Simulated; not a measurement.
# B2Ho, PBE: a self-consistent calculation at fixed positions

Program: an electronic-structure code (development build), plane waves with its own PAW datasets. The cell is strained, with displaced atoms. It was generated, and needn't be a real material.

## Input

Lengths are in Å, energies in eV and positions fractional. Keys for the starting density, mixing and convergence are left out.

```yaml
crystal:
  lattice:
    - [3.430089, -0.020015, -0.034987]
    - [-1.732378, 2.808149, 0.004855]
    - [-0.04066, -0.01696, 3.989246]
  atoms:
    - { symbol: B, position: [0.328343, 0.666755, 0.505049] }
    - { symbol: B, position: [0.659196, 0.334663, 0.491518] }
    - { symbol: Ho, position: [0.001145, 0.01214, 0.999103] }
kpoints:
  mp_grid: { grid: [6, 6, 5], shift: [0.5, 0.5, 0.5] }
magnetization:
  spin_polarized: false
scf:
  occupations: { method: fermi_dirac }
  lower_state_search: "off"
hamiltonian:
  pseudopotentials: { kind: paw }
  xc: pbe
basis:
  ecutwfc: 420
```

## Result

- Free energy: -11629.9950 eV per cell, -3876.6650 eV per atom (its zero depends on the PAW datasets)
- Energy extrapolated to zero smearing: -11629.6862 eV per cell
- Valence electrons: 27
- k-points at the start of the run: 90
- Spin: not polarised

Electrons near each atom are the smooth valence density's integral over a sphere (radii in Å: B 1.15, Ho 1.40). The spheres may overlap, only waves up to 11 Å⁻¹ are summed, and the values aren't ionic charges.

| Atom | Electrons |
|---|---|
| B 1 | 2.84 |
| B 2 | 2.84 |
| Ho 3 | 19.08 |

Long-wave Fourier components of the smooth valence density, as the integral over the cell of the density times exp(-iG·r), in electrons:

| h k l | d, Å | Re | Im |
|---|---|---|---|
| 0 0 1 | 3.989 | 12.0 | 0.05 |
| 1 -1 0 | 2.940 | 12.0 | 0.87 |
| 1 0 0 | 2.908 | 11.9 | -0.15 |
| 0 1 0 | 2.798 | 11.6 | -0.98 |
| 1 -1 -1 | 2.381 | 12.2 | 0.74 |
| 1 0 -1 | 2.375 | 12.0 | -0.12 |
| 1 -1 1 | 2.352 | 11.9 | 0.87 |
| 1 0 1 | 2.326 | 11.9 | 0.03 |
| 0 1 -1 | 2.300 | 11.7 | -0.90 |
| 0 1 1 | 2.281 | 11.5 | -0.76 |
| 0 0 2 | 1.994 | 10.1 | 0.12 |
| 2 -1 0 | 1.715 | 7.88 | 0.49 |
| 1 0 -2 | 1.662 | 7.08 | -0.14 |
| 1 -1 -2 | 1.660 | 7.02 | 0.41 |

This state isn't known to be the ground state. Spin polarisation was switched off, and a magnetic state may lie much lower.
